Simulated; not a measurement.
# Fe2Se3Te, a composed functional: a self-consistent calculation at fixed positions

Program: an electronic-structure code (development build), plane waves with its own PAW datasets. The cell is a crystal's, with a point defect. It was generated, and needn't be a real material.

## Input

Lengths are in Å, energies in eV and positions fractional. Keys for the starting density, mixing and convergence are left out.

```yaml
crystal:
  lattice:
    - [4.947435, -0.082776, 0.074219]
    - [-0.099884, 6.158975, 0.099517]
    - [0.05552, 0.061694, 3.736222]
  atoms:
    - { symbol: Fe, position: [0.976174, 0.981493, 0.011222], spin: 4.0 }
    - { symbol: Fe, position: [0.52025, 0.501504, 0.473924], spin: 4.0 }
    - { symbol: Se, position: [0.224062, 0.377742, 0.989254], spin: 0.0 }
    - { symbol: Se, position: [0.786008, 0.637522, 0.018365], spin: 0.0 }
    - { symbol: Se, position: [0.717603, 0.138934, 0.50971], spin: 0.0 }
    - { symbol: Te, position: [0.287903, 0.869709, 0.496748], spin: 0.0 }
kpoints:
  mp_grid: { grid: [2, 2, 3], shift: [0, 0, 0] }
magnetization:
  spin_polarized: true
scf:
  occupations: { method: fermi_dirac }
hamiltonian:
  pseudopotentials: { kind: paw }
  xc: { exchange: pbesol, correlation: pbesol, exx: { coeff: 0.094 } }
basis:
  ecutwfc: 420
```

## Result

The hybrid ran on the mesh above. Its free energy and density were then corrected to a 4×3×5 mesh, by adding the change that a PBEsol run showed between the two meshes.

- Free energy: -32103.9553 eV per cell, -5350.6592 eV per atom (its zero depends on the PAW datasets)
- Valence electrons: 96
- k-points at the start of the run: 8
- Spin: collinear, with every site's spin moment under 0.01 μB

Electrons near each atom are the smooth valence density's integral over a sphere (radii in Å: Fe 1.40, Se 1.40, Te 1.40). The spheres may overlap, only waves up to 11 Å⁻¹ are summed, and the values aren't ionic charges.

| Atom | Electrons |
|---|---|
| Fe 1 | 15.98 |
| Fe 2 | 15.97 |
| Se 3 | 14.94 |
| Se 4 | 15.16 |
| Se 5 | 15.05 |
| Te 6 | 14.15 |

Long-wave Fourier components of the smooth valence density, as its integral over the cell times exp(-iG·r), in electrons:

| h k l | d, Å | Re | Im |
|---|---|---|---|
| 0 1 0 | 6.154 | -1.13 | 1.81 |
| 1 0 0 | 4.944 | -0.53 | 4.61 |
| 1 -1 0 | 3.919 | 19.6 | -0.51 |
| 1 1 0 | 3.792 | 18.1 | 3.68 |
| 0 0 1 | 3.733 | 1.29 | -3.07 |
| 0 1 1 | 3.240 | -3.54 | 5.11 |
| 0 1 -1 | 3.146 | -7.95 | 1.67 |
| 0 2 0 | 3.077 | 19.1 | 1.34 |
| 1 0 1 | 3.024 | 32.7 | -0.60 |
| 1 0 -1 | 2.936 | 29.2 | -2.27 |
| 1 1 1 | 2.721 | -29.7 | 3.16 |
| 1 -1 1 | 2.707 | 26.0 | -2.07 |
| 1 -1 -1 | 2.699 | 30.1 | 4.37 |
| 1 -2 0 | 2.653 | -36.8 | -2.32 |

This state isn't known to be the ground state.
